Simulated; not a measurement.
# F6K2Zr, a composed functional: a self-consistent calculation at fixed positions

Program: an electronic-structure code (development build), plane waves with its own PAW datasets. The cell is a known structure type with other elements put in, at an estimated volume. It was generated, and needn't be a real material.

## Input

Lengths are in Å, energies in eV and positions fractional. Keys for the starting density, mixing and convergence are left out.

```yaml
crystal:
  lattice:
    - [6.032274, 0.0, 0.0]
    - [-3.016137, 5.224106, 0.0]
    - [0.0, 0.0, 4.720059]
  atoms:
    - { symbol: F, position: [0.167, 0.833, 0.206] }
    - { symbol: F, position: [0.167, 0.334, 0.206] }
    - { symbol: F, position: [0.666, 0.833, 0.206] }
    - { symbol: F, position: [0.833, 0.167, 0.794] }
    - { symbol: F, position: [0.334, 0.167, 0.794] }
    - { symbol: F, position: [0.833, 0.666, 0.794] }
    - { symbol: K, position: [0.3333, 0.6667, 0.691] }
    - { symbol: K, position: [0.6667, 0.3333, 0.309] }
    - { symbol: Zr, position: [0.0, 0.0, 0.0] }
kpoints:
  mp_grid: { grid: [4, 4, 4], shift: [0.0, 0.0, 0.0] }
magnetization:
  spin_polarized: false
scf:
  occupations: { method: fermi_dirac }
  lower_state_search: "off"
hamiltonian:
  pseudopotentials: { kind: paw }
  xc: { exchange: r2scan, correlation: pbe }
basis:
  ecutwfc: 500
```

## Result

- Free energy: -12153.5023 eV per cell, -1350.3891 eV per atom (its zero depends on the PAW datasets)
- Energy extrapolated to zero smearing: -12153.5023 eV per cell
- Valence electrons: 72
- k-points at the start of the run: 24
- Spin: not polarised

Electrons near each atom are the smooth valence density's integral over a sphere (radii in Å: F 0.96, K 1.40, Zr 1.40). The spheres may overlap, only waves up to 11 Å⁻¹ are summed, and the values aren't ionic charges.

| Atom | Electrons |
|---|---|
| F 1 | 6.78 |
| F 2 | 6.78 |
| F 3 | 6.78 |
| F 4 | 6.78 |
| F 5 | 6.78 |
| F 6 | 6.78 |
| K 7 | 7.79 |
| K 8 | 7.79 |
| Zr 9 | 10.59 |

Long-wave Fourier components of the smooth valence density, as the integral over the cell of the density times exp(-iG·r), in electrons:

| h k l | d, Å | Re | Im |
|---|---|---|---|
| 0 1 0 | 5.224 | 8.20 | 0.00 |
| 1 0 0 | 5.224 | 8.20 | 0.00 |
| 1 -1 0 | 5.224 | 8.19 | 0.00 |
| 0 0 1 | 4.720 | 14.1 | 0.00 |
| 0 1 1 | 3.502 | 11.2 | 0.00 |
| 0 1 -1 | 3.502 | 9.65 | 0.00 |
| 1 0 1 | 3.502 | 9.65 | 0.00 |
| 1 0 -1 | 3.502 | 11.2 | 0.00 |
| 1 -1 1 | 3.502 | 11.2 | 0.00 |
| 1 -1 -1 | 3.502 | 9.65 | 0.00 |
| 1 1 0 | 3.016 | 4.81 | 0.00 |
| 1 -2 0 | 3.016 | 4.81 | 0.00 |
| 2 -1 0 | 3.016 | 4.81 | 0.00 |
| 0 2 0 | 2.612 | -14.9 | 0.00 |

This state isn't known to be the ground state.
